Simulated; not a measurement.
# InBr6LiRb2, PBE: a self-consistent calculation at fixed positions

Program: an electronic-structure code (development build), plane waves with its own PAW datasets. The cell is a known structure type with other elements put in, then strained and with its atoms displaced. It was generated, and needn't be a real material.

## Input

Lengths are in Å, energies in eV and positions fractional. Keys for the starting density, mixing and convergence are left out.

```yaml
crystal:
  lattice:
    - [0.048474, 7.596535, -0.029399]
    - [7.865193, 0.048474, -0.13903]
    - [4.056443, 3.843568, -5.507008]
  atoms:
    - { symbol: In, position: [0.015533, 0.021384, 0.980877] }
    - { symbol: Br, position: [0.228625, 0.251386, 0.50727] }
    - { symbol: Br, position: [0.761869, 0.751751, 0.493821] }
    - { symbol: Li, position: [0.499163, 0.486172, 0.003812] }
    - { symbol: Br, position: [0.244409, 0.251053, 0.995258] }
    - { symbol: Br, position: [0.260473, 0.768457, 0.986839] }
    - { symbol: Br, position: [0.738052, 0.740494, 0.992044] }
    - { symbol: Br, position: [0.763876, 0.25236, 0.000802] }
    - { symbol: Rb, position: [0.759541, 0.260357, 0.490189] }
    - { symbol: Rb, position: [0.255031, 0.735475, 0.508082] }
kpoints:
  mp_grid: { grid: [3, 3, 4], shift: [0.5, 0.5, 0.5] }
magnetization:
  spin_polarized: false
scf:
  occupations: { method: cold, width: 0.1503 }
  lower_state_search: "off"
hamiltonian:
  pseudopotentials: { kind: paw }
  xc: pbe
basis:
  ecutwfc: 420
```

## Result

- Free energy: -29049.6238 eV per cell, -2904.9624 eV per atom (its zero depends on the PAW datasets)
- Energy extrapolated to zero smearing: -29049.6238 eV per cell
- Valence electrons: 76
- k-points at the start of the run: 18
- Spin: not polarised

Electrons near each atom are the smooth valence density's integral over a sphere (radii in Å: In 1.40, Br 1.40, Li 1.40, Rb 1.40). The spheres may overlap, only waves up to 11 Å⁻¹ are summed, and the values aren't ionic charges.

| Atom | Electrons |
|---|---|
| In 1 | 11.33 |
| Br 2 | 6.12 |
| Br 3 | 6.08 |
| Li 4 | 2.50 |
| Br 5 | 6.12 |
| Br 6 | 6.08 |
| Br 7 | 6.07 |
| Br 8 | 6.11 |
| Rb 9 | 7.43 |
| Rb 10 | 7.43 |

Long-wave Fourier components of the smooth valence density, as its integral over the cell times exp(-iG·r), in electrons:

| h k l | d, Å | Re | Im |
|---|---|---|---|
| 0 1 1 | 6.475 | 9.04 | -0.31 |
| 0 1 0 | 6.258 | 7.58 | -1.62 |
| 1 0 1 | 6.242 | 8.74 | 0.20 |
| 1 0 0 | 6.199 | 9.81 | -0.98 |
| 1 1 1 | 5.496 | 10.1 | -2.95 |
| 1 -1 0 | 5.429 | 10.2 | 1.84 |
| 0 0 1 | 5.420 | 10.1 | 2.04 |
| 0 2 1 | 3.930 | 13.3 | -0.91 |
| 1 1 2 | 3.920 | 13.5 | -2.10 |
| 1 -1 -1 | 3.874 | 13.4 | -1.62 |
| 1 1 0 | 3.802 | 12.9 | -4.22 |
| 1 -1 1 | 3.799 | 13.1 | 0.63 |
| 2 0 1 | 3.798 | 13.2 | -1.49 |
| 1 2 2 | 3.373 | 6.34 | -1.15 |

This state isn't known to be the ground state.
